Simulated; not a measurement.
# Yb4Sn8Li4, LDA: a self-consistent calculation at fixed positions

Program: an electronic-structure code (development build), plane waves with its own PAW datasets. The cell is a known structure type with other elements put in, then strained and with its atoms displaced. It was generated, and needn't be a real material.

## Input

Lengths are in Å, energies in eV and positions fractional. Keys for the starting density, mixing and convergence are left out.

```yaml
crystal:
  lattice:
    - [8.516869, 0.030426, 0.046665]
    - [0.014879, 4.097079, -0.037227]
    - [0.06186, -0.100911, 11.255554]
  atoms:
    - { symbol: Yb, position: [0.143707, 0.251393, 0.348101] }
    - { symbol: Yb, position: [0.384381, 0.740584, 0.864664] }
    - { symbol: Yb, position: [0.647623, 0.28879, 0.129765] }
    - { symbol: Yb, position: [0.863473, 0.772331, 0.643265] }
    - { symbol: Sn, position: [0.146258, 0.272015, 0.674306] }
    - { symbol: Sn, position: [0.328819, 0.742408, 0.17801] }
    - { symbol: Sn, position: [0.6585, 0.249238, 0.813098] }
    - { symbol: Sn, position: [0.84882, 0.705424, 0.314138] }
    - { symbol: Sn, position: [0.229499, 0.229708, 0.060812] }
    - { symbol: Sn, position: [0.26241, 0.746106, 0.568654] }
    - { symbol: Sn, position: [0.740679, 0.270331, 0.429474] }
    - { symbol: Sn, position: [0.766078, 0.690251, 0.942129] }
    - { symbol: Li, position: [0.457048, 0.239981, 0.617653] }
    - { symbol: Li, position: [0.989252, 0.759135, 0.120456] }
    - { symbol: Li, position: [0.027976, 0.27584, 0.896444] }
    - { symbol: Li, position: [0.470976, 0.784898, 0.406085] }
kpoints:
  mp_grid: { grid: [2, 5, 2], shift: [0.0, 0.0, 0.5] }
magnetization:
  spin_polarized: false
scf:
  occupations: { method: fermi_dirac }
  lower_state_search: "off"
hamiltonian:
  pseudopotentials: { kind: paw }
  xc: lda
basis:
  ecutwfc: 420
```

## Result

- Free energy: -102090.6727 eV per cell, -6380.6670 eV per atom (its zero depends on the PAW datasets)
- Energy extrapolated to zero smearing: -102090.4637 eV per cell
- Valence electrons: 220
- k-points at the start of the run: 10
- Spin: not polarised

Electrons near each atom are the smooth valence density's integral over a sphere (radii in Å: Yb 1.40, Sn 1.40, Li 1.40). The spheres may overlap, only waves up to 11 Å⁻¹ are summed, and the values aren't ionic charges.

| Atom | Electrons |
|---|---|
| Yb 1 | 22.02 |
| Yb 2 | 22.01 |
| Yb 3 | 22.03 |
| Yb 4 | 22.00 |
| Sn 5 | 12.58 |
| Sn 6 | 12.55 |
| Sn 7 | 12.53 |
| Sn 8 | 12.60 |
| Sn 9 | 12.57 |
| Sn 10 | 12.61 |
| Sn 11 | 12.53 |
| Sn 12 | 12.54 |
| Li 13 | 2.78 |
| Li 14 | 2.81 |
| Li 15 | 2.75 |
| Li 16 | 2.68 |

Long-wave Fourier components of the smooth valence density, as its integral over the cell times exp(-iG·r), in electrons:

| h k l | d, Å | Re | Im |
|---|---|---|---|
| 0 0 1 | 11.254 | 3.57 | -0.58 |
| 1 0 0 | 8.516 | 1.83 | 0.68 |
| 1 0 1 | 6.827 | -38.4 | -1.49 |
| 1 0 -1 | 6.755 | -33.2 | 6.93 |
| 0 0 2 | 5.627 | -11.9 | -3.14 |
| 1 0 2 | 4.719 | -4.87 | -4.25 |
| 1 0 -2 | 4.671 | -4.81 | 5.67 |
| 2 0 0 | 4.258 | -59.2 | 1.31 |
| 0 1 0 | 4.096 | -11.6 | -0.54 |
| 2 0 1 | 3.997 | -25.6 | 6.01 |
| 2 0 -1 | 3.968 | 26.6 | -11.9 |
| 0 1 -1 | 3.872 | 25.6 | -5.13 |
| 0 1 1 | 3.827 | -36.3 | 4.17 |
| 0 0 3 | 3.751 | 8.21 | 1.45 |

This state isn't known to be the ground state.
